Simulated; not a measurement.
# Cs2Sm2Zn2Te6, PBE: a self-consistent calculation at fixed positions

Program: an electronic-structure code (development build), plane waves with its own PAW datasets. The cell is a slab in vacuum. It was generated, and needn't be a real material.

## Input

Lengths are in Å, energies in eV and positions fractional. Keys for the starting density, mixing and convergence are left out.

```yaml
crystal:
  lattice:
    - [14.91083, 0.0, 0.0]
    - [-0.670038, 4.451802, 0.0]
    - [0.0, 0.0, 15.228726]
  atoms:
    - { symbol: Cs, position: [0.585251, 0.91549, 0.225898] }
    - { symbol: Cs, position: [0.926092, 0.596685, 0.441227] }
    - { symbol: Sm, position: [0.923383, 0.088741, 0.100283] }
    - { symbol: Sm, position: [0.26108, 0.268979, 0.337429] }
    - { symbol: Zn, position: [0.731498, 0.488155, 0.032919] }
    - { symbol: Zn, position: [0.113552, 0.674526, 0.184958] }
    - { symbol: Te, position: [0.80918, 0.531714, 0.189935] }
    - { symbol: Te, position: [0.301589, 0.770737, 0.192502] }
    - { symbol: Te, position: [0.057602, 0.643652, 0.02278] }
    - { symbol: Te, position: [0.547823, 0.380597, 0.014788] }
    - { symbol: Te, position: [0.461055, 0.356417, 0.394832] }
    - { symbol: Te, position: [0.051846, 0.163379, 0.269478] }
kpoints:
  mp_grid: { grid: [2, 4, 1], shift: [0.5, 0.0, 0.0] }
magnetization:
  spin_polarized: false
scf:
  occupations: { method: fermi_dirac }
  lower_state_search: "off"
hamiltonian:
  pseudopotentials: { kind: paw }
  xc: pbe
basis:
  ecutwfc: 420
```

## Result

- Free energy: -76346.0847 eV per cell, -6362.1737 eV per atom (its zero depends on the PAW datasets)
- Energy extrapolated to zero smearing: -76345.1704 eV per cell
- Valence electrons: 170
- k-points at the start of the run: 4
- Spin: not polarised

Electrons near each atom are the smooth valence density's integral over a sphere (radii in Å: Cs 1.40, Sm 1.40, Zn 1.40, Te 1.40). The spheres may overlap, only waves up to 11 Å⁻¹ are summed, and the values aren't ionic charges.

| Atom | Electrons |
|---|---|
| Cs 1 | 6.69 |
| Cs 2 | 6.67 |
| Sm 3 | 13.63 |
| Sm 4 | 13.63 |
| Zn 5 | 10.97 |
| Zn 6 | 11.15 |
| Te 7 | 14.18 |
| Te 8 | 14.07 |
| Te 9 | 14.12 |
| Te 10 | 13.95 |
| Te 11 | 14.02 |
| Te 12 | 14.18 |

Long-wave Fourier components of the smooth valence density, as its integral over the cell times exp(-iG·r), in electrons:

| h k l | d, Å | Re | Im |
|---|---|---|---|
| 0 0 1 | 15.229 | 42.4 | -105 |
| 1 0 0 | 14.745 | 20.0 | -6.26 |
| 1 0 1 | 10.593 | 0.23 | 4.58 |
| 1 0 -1 | 10.593 | 31.5 | 38.7 |
| 0 0 2 | 7.614 | -5.25 | -19.4 |
| 2 0 0 | 7.372 | 18.0 | -2.02 |
| 1 0 2 | 6.766 | 10.2 | 1.24 |
| 1 0 -2 | 6.766 | -30.4 | 49.1 |
| 2 0 1 | 6.636 | 7.33 | -18.2 |
| 2 0 -1 | 6.636 | -1.24 | -21.5 |
| 2 0 2 | 5.296 | 24.1 | 6.32 |
| 2 0 -2 | 5.296 | 27.2 | -12.9 |
| 0 0 3 | 5.076 | 12.9 | -12.1 |
| 3 0 0 | 4.915 | -1.68 | -1.96 |

This state isn't known to be the ground state.
